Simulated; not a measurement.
# CaTe2RbO2Yb, PBE +U: a self-consistent calculation at fixed positions

Program: an electronic-structure code (development build), plane waves with its own PAW datasets. The cell is a stack of two films. It was generated, and needn't be a real material.

## Input

Lengths are in Å, energies in eV and positions fractional. Keys for the starting density, mixing and convergence are left out.

```yaml
crystal:
  lattice:
    - [3.876656, -0.024569, -0.017992]
    - [0.045337, -7.11549, -0.014024]
    - [-0.034459, 0.014557, 7.35055]
  atoms:
    - { symbol: Ca, position: [0.16854, 0.984565, 0.439877] }
    - { symbol: Te, position: [0.181585, 0.247823, 0.073725] }
    - { symbol: Te, position: [0.66849, 0.738456, 0.272463] }
    - { symbol: Rb, position: [0.717994, 0.322414, 0.76878] }
    - { symbol: O, position: [0.242349, 0.007004, 0.695512] }
    - { symbol: O, position: [0.240844, 0.589058, 0.801152] }
    - { symbol: Yb, position: [0.746856, 0.798725, 0.763806], spin: 1.0 }
kpoints:
  mp_grid: { grid: [5, 3, 3], shift: [0.0, 0.5, 0.0] }
magnetization:
  spin_polarized: true
scf:
  occupations: { method: fermi_dirac, width: 0.0118 }
hamiltonian:
  pseudopotentials: { kind: paw }
  xc: pbe
  hubbard:
    sites: [{ species: Yb, l: f, u_eff: 3.47 }]
    projectors: all-electron-ortho-atomic
basis:
  ecutwfc: 420
```

## Result

- Free energy: -33975.2624 eV per cell, -4853.6089 eV per atom (its zero depends on the PAW datasets)
- Energy extrapolated to zero smearing: -33975.2594 eV per cell
- Valence electrons: 87
- k-points at the start of the run: 23
- Spin: collinear
- Total spin moment of the cell: about 2.0 μB

Electrons near each atom are the smooth valence density's integral over a sphere (radii in Å: Ca 1.40, Te 1.40, Rb 1.40, O 0.95, Yb 1.40). The spheres may overlap, only waves up to 11 Å⁻¹ are summed, and the values aren't ionic charges. The spin moments are the program's own, from other spheres that don't overlap.

| Atom | Electrons | Spin moment, μB |
|---|---|---|
| Ca 1 | 8.99 | 0.01 |
| Te 2 | 13.97 | 0.51 |
| Te 3 | 14.07 | 0.11 |
| Rb 4 | 7.58 | 0.01 |
| O 5 | 5.65 | 0.11 |
| O 6 | 5.48 | 0.33 |
| Yb 7 | 21.87 | 0.44 |

Eigenvalues of the Hubbard occupation matrices (spin up; spin down):

- Yb 7 4f: 1.00 1.00 1.00 1.00 1.00 1.00 1.00; 0.57 1.00 1.00 1.00 1.00 1.00 1.00

Long-wave Fourier components of the smooth valence density, as its integral over the cell times exp(-iG·r), in electrons:

| h k l | d, Å | Re | Im |
|---|---|---|---|
| 0 0 1 | 7.350 | 5.50 | 16.6 |
| 0 1 0 | 7.115 | 11.9 | 17.8 |
| 0 1 -1 | 5.122 | -1.41 | -14.2 |
| 0 1 1 | 5.102 | -18.8 | -10.3 |
| 1 0 0 | 3.876 | 1.55 | 7.06 |
| 0 0 2 | 3.675 | -30.4 | 2.96 |
| 0 2 0 | 3.558 | -25.5 | 8.80 |
| 1 0 -1 | 3.442 | 11.7 | -3.70 |
| 1 1 0 | 3.422 | -24.3 | -12.3 |
| 1 0 1 | 3.416 | -8.41 | -1.30 |
| 1 -1 0 | 3.386 | 31.6 | 4.64 |
| 0 1 -2 | 3.270 | 16.3 | -27.8 |
| 0 1 2 | 3.260 | -13.3 | -30.4 |
| 0 2 -1 | 3.207 | -5.61 | -2.93 |

This state isn't known to be the ground state.
